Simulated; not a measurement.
# Mn2Cs2C6N6, RPBE: a self-consistent calculation at fixed positions

Program: an electronic-structure code (development build), plane waves with its own PAW datasets. The cell is a slab in vacuum. It was generated, and needn't be a real material.

## Input

Lengths are in Å, energies in eV and positions fractional. Keys for the starting density, mixing and convergence are left out.

```yaml
crystal:
  lattice:
    - [7.508083, 0.0, 0.0]
    - [3.568593, 6.486504, 0.0]
    - [0.0, 0.0, 22.10918158]
  atoms:
    - { symbol: Mn, position: [0.147962, 0.124639, 0.47419287] }
    - { symbol: Mn, position: [0.837739, 0.781947, 0.61554434] }
    - { symbol: Cs, position: [0.495938, 0.453917, 0.54356938] }
    - { symbol: Cs, position: [0.798666, 0.794579, 0.40565789] }
    - { symbol: C, position: [0.589271, 0.909082, 0.56739522] }
    - { symbol: C, position: [0.351414, 0.345369, 0.38464393] }
    - { symbol: C, position: [0.726667, 0.336879, 0.38445566] }
    - { symbol: C, position: [0.948949, 0.910928, 0.56584037] }
    - { symbol: C, position: [0.950054, 0.543923, 0.56395118] }
    - { symbol: C, position: [0.357804, 0.70475, 0.38572486] }
    - { symbol: "N", position: [0.430668, 0.98765, 0.53157694] }
    - { symbol: "N", position: [0.289855, 0.260801, 0.41610929] }
    - { symbol: "N", position: [0.864979, 0.26558, 0.41876778] }
    - { symbol: "N", position: [0.024114, 0.979342, 0.53475074] }
    - { symbol: "N", position: [0.02074, 0.395405, 0.53542348] }
    - { symbol: "N", position: [0.280112, 0.852795, 0.41475326] }
kpoints:
  mp_grid: { grid: [3, 3, 1], shift: [0.5, 0.0, 0.0] }
magnetization:
  spin_polarized: false
scf:
  occupations: { method: fermi_dirac, width: 0.1169 }
  lower_state_search: "off"
hamiltonian:
  pseudopotentials: { kind: paw }
  xc: rpbe
efield:
  axis: 3
  dipole_correction: true
basis:
  ecutwfc: 420
```

## Result

- Free energy: -22987.7164 eV per cell, -1436.7323 eV per atom (its zero depends on the PAW datasets)
- Energy extrapolated to zero smearing: -22987.4623 eV per cell
- Valence electrons: 102
- k-points at the start of the run: 5
- Spin: not polarised

Electrons near each atom are the smooth valence density's integral over a sphere (radii in Å: Mn 1.40, Cs 1.40, C 1.06, N 1.02). The spheres may overlap, only waves up to 11 Å⁻¹ are summed, and the values aren't ionic charges.

| Atom | Electrons |
|---|---|
| Mn 1 | 14.11 |
| Mn 2 | 14.99 |
| Cs 3 | 6.68 |
| Cs 4 | 6.68 |
| C 5 | 4.13 |
| C 6 | 4.43 |
| C 7 | 4.38 |
| C 8 | 4.75 |
| C 9 | 4.73 |
| C 10 | 4.49 |
| N 11 | 4.98 |
| N 12 | 5.31 |
| N 13 | 5.27 |
| N 14 | 5.36 |
| N 15 | 5.35 |
| N 16 | 5.34 |

Long-wave Fourier components of the smooth valence density, as its integral over the cell times exp(-iG·r), in electrons:

| h k l | d, Å | Re | Im |
|---|---|---|---|
| 0 0 1 | 22.109 | -88.8 | -2.67 |
| 0 0 2 | 11.055 | 55.4 | 3.27 |
| 0 0 3 | 7.370 | -16.4 | -1.07 |
| 1 0 0 | 6.578 | 15.3 | 0.04 |
| 0 1 0 | 6.487 | 13.0 | 2.97 |
| 1 1 0 | 6.417 | -11.9 | -5.33 |
| 1 0 1 | 6.305 | -25.1 | 8.71 |
| 1 0 -1 | 6.305 | -2.98 | -3.21 |
| 0 1 1 | 6.224 | -24.9 | 2.28 |
| 0 1 -1 | 6.224 | -0.52 | -1.82 |
| 1 1 1 | 6.163 | 0.81 | -0.98 |
| 1 1 -1 | 6.163 | 18.8 | 16.4 |
| 1 0 2 | 5.653 | 28.1 | -17.6 |
| 1 0 -2 | 5.653 | -6.81 | -1.29 |

This state isn't known to be the ground state.
